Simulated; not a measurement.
# Sn2Co6, a composed functional: a self-consistent calculation at fixed positions

Program: an electronic-structure code (development build), plane waves with its own PAW datasets. The cell is a known structure type with other elements put in, at an estimated volume. It was generated, and needn't be a real material.

## Input

Lengths are in Å, energies in eV and positions fractional. Keys for the starting density, mixing and convergence are left out.

```yaml
crystal:
  lattice:
    - [4.96354715, 0.0, 0.0]
    - [0.0, 4.96354715, 0.0]
    - [0.0, 0.0, 4.96354715]
  atoms:
    - { symbol: Sn, position: [0.0, 0.0, 0.0] }
    - { symbol: Sn, position: [0.5, 0.5, 0.5] }
    - { symbol: Co, position: [0.25, 0.0, 0.5] }
    - { symbol: Co, position: [0.5, 0.75, 0.0] }
    - { symbol: Co, position: [0.75, 0.0, 0.5] }
    - { symbol: Co, position: [0.5, 0.25, 0.0] }
    - { symbol: Co, position: [0.0, 0.5, 0.75] }
    - { symbol: Co, position: [0.0, 0.5, 0.25] }
kpoints:
  mp_grid: { grid: [4, 4, 4], shift: [0.0, 0.0, 0.0] }
magnetization:
  spin_polarized: false
scf:
  occupations: { method: fermi_dirac, width: 0.1457 }
  lower_state_search: "off"
hamiltonian:
  pseudopotentials: { kind: paw }
  xc: { exchange: r2scan, correlation: pbe }
basis:
  ecutwfc: 500
```

## Result

- Free energy: -42855.8559 eV per cell, -5356.9820 eV per atom (its zero depends on the PAW datasets)
- Energy extrapolated to zero smearing: -42855.0946 eV per cell
- Valence electrons: 130
- k-points at the start of the run: 10
- Spin: not polarised

Electrons near each atom are the smooth valence density's integral over a sphere (radii in Å: Sn 1.40, Co 1.39). The spheres may overlap, only waves up to 11 Å⁻¹ are summed, and the values aren't ionic charges.

| Atom | Electrons |
|---|---|
| Sn 1 | 12.28 |
| Sn 2 | 12.28 |
| Co 3 | 16.38 |
| Co 4 | 16.38 |
| Co 5 | 16.38 |
| Co 6 | 16.38 |
| Co 7 | 16.38 |
| Co 8 | 16.38 |

Long-wave Fourier components of the smooth valence density, as its integral over the cell times exp(-iG·r), in electrons:

| h k l | d, Å | Re | Im |
|---|---|---|---|
| 0 1 1 | 3.510 | -8.72 | 0.00 |
| 0 1 -1 | 3.510 | -8.72 | 0.00 |
| 1 0 1 | 3.510 | -8.72 | 0.00 |
| 1 0 -1 | 3.510 | -8.72 | 0.00 |
| 1 1 0 | 3.510 | -8.72 | 0.00 |
| 1 -1 0 | 3.510 | -8.72 | 0.00 |
| 0 0 2 | 2.482 | 36.2 | 0.00 |
| 0 2 0 | 2.482 | 36.2 | 0.00 |
| 2 0 0 | 2.482 | 36.2 | 0.00 |
| 0 1 2 | 2.220 | 41.6 | 0.00 |
| 0 1 -2 | 2.220 | 41.6 | 0.00 |
| 0 2 1 | 2.220 | -41.6 | 0.00 |
| 0 2 -1 | 2.220 | -41.6 | 0.00 |
| 1 0 2 | 2.220 | -41.6 | 0.00 |

This state isn't known to be the ground state.
